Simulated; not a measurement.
# Ba3V2O8, PBEsol: a self-consistent calculation at fixed positions

Program: an electronic-structure code (development build), plane waves with its own PAW datasets. The cell matches entry 9017482 of the Crystallography Open Database, at 1.000 times its volume per atom.

## Input

Lengths are in Å, energies in eV and positions fractional. Keys for the starting density, mixing and convergence are left out.

```yaml
crystal:
  lattice:
    - [2.89055, 1.66886, 7.0962]
    - [-2.89055, 1.66886, 7.0962]
    - [0.0, -3.33772, 7.0962]
  atoms:
    - { symbol: Ba, position: [0.0, 0.0, 0.0] }
    - { symbol: Ba, position: [0.7948, 0.7948, 0.7948] }
    - { symbol: Ba, position: [0.2052, 0.2052, 0.2052] }
    - { symbol: V, position: [0.5927, 0.5927, 0.5927], spin: 2.0 }
    - { symbol: V, position: [0.4073, 0.4073, 0.4073], spin: 2.0 }
    - { symbol: O, position: [0.6682, 0.6682, 0.6682] }
    - { symbol: O, position: [0.3318, 0.3318, 0.3318] }
    - { symbol: O, position: [0.723, 0.2536, 0.723] }
    - { symbol: O, position: [0.723, 0.723, 0.2536] }
    - { symbol: O, position: [0.2536, 0.723, 0.723] }
    - { symbol: O, position: [0.277, 0.7464, 0.277] }
    - { symbol: O, position: [0.7464, 0.277, 0.277] }
    - { symbol: O, position: [0.277, 0.277, 0.7464] }
kpoints:
  mp_grid: { grid: [4, 4, 4], shift: [0.0, 0.0, 0.0] }
magnetization:
  spin_polarized: true
scf:
  occupations: { method: gaussian, width: 0.2644 }
hamiltonian:
  pseudopotentials: { kind: paw }
  xc: pbesol
basis:
  ecutwfc: 420
```

## Result

- Free energy: -27862.2090 eV per cell, -2143.2468 eV per atom (its zero depends on the PAW datasets)
- Energy extrapolated to zero smearing: -27862.2090 eV per cell
- Valence electrons: 104
- k-points at the start of the run: 13
- Spin: collinear, with every site's spin moment under 0.01 μB

Electrons near each atom are the smooth valence density's integral over a sphere (radii in Å: Ba 1.40, V 1.40, O 0.95). The spheres may overlap, only waves up to 11 Å⁻¹ are summed, and the values aren't ionic charges.

| Atom | Electrons |
|---|---|
| Ba 1 | 7.34 |
| Ba 2 | 7.35 |
| Ba 3 | 7.35 |
| V 4 | 15.91 |
| V 5 | 15.91 |
| O 6 | 5.77 |
| O 7 | 5.77 |
| O 8 | 5.74 |
| O 9 | 5.74 |
| O 10 | 5.74 |
| O 11 | 5.74 |
| O 12 | 5.74 |
| O 13 | 5.74 |

Long-wave Fourier components of the smooth valence density, as its integral over the cell times exp(-iG·r), in electrons:

| h k l | d, Å | Re | Im |
|---|---|---|---|
| 1 1 1 | 7.096 | 0.93 | 0.00 |
| 0 0 1 | 4.874 | -17.1 | 0.00 |
| 1 0 0 | 4.874 | -17.1 | 0.00 |
| 0 1 0 | 4.874 | -17.1 | 0.00 |
| 0 1 1 | 4.530 | 9.66 | 0.00 |
| 1 0 1 | 4.530 | 9.66 | 0.00 |
| 1 1 0 | 4.530 | 9.66 | 0.00 |
| 1 1 2 | 3.647 | -16.9 | 0.00 |
| 2 1 1 | 3.647 | -16.9 | 0.00 |
| 1 2 1 | 3.647 | -16.9 | 0.00 |
| 2 2 2 | 3.548 | -25.6 | 0.00 |
| 2 1 2 | 3.243 | 20.6 | 0.00 |
| 1 2 2 | 3.243 | 20.6 | 0.00 |
| 2 2 1 | 3.243 | 20.6 | 0.00 |

This state isn't known to be the ground state.
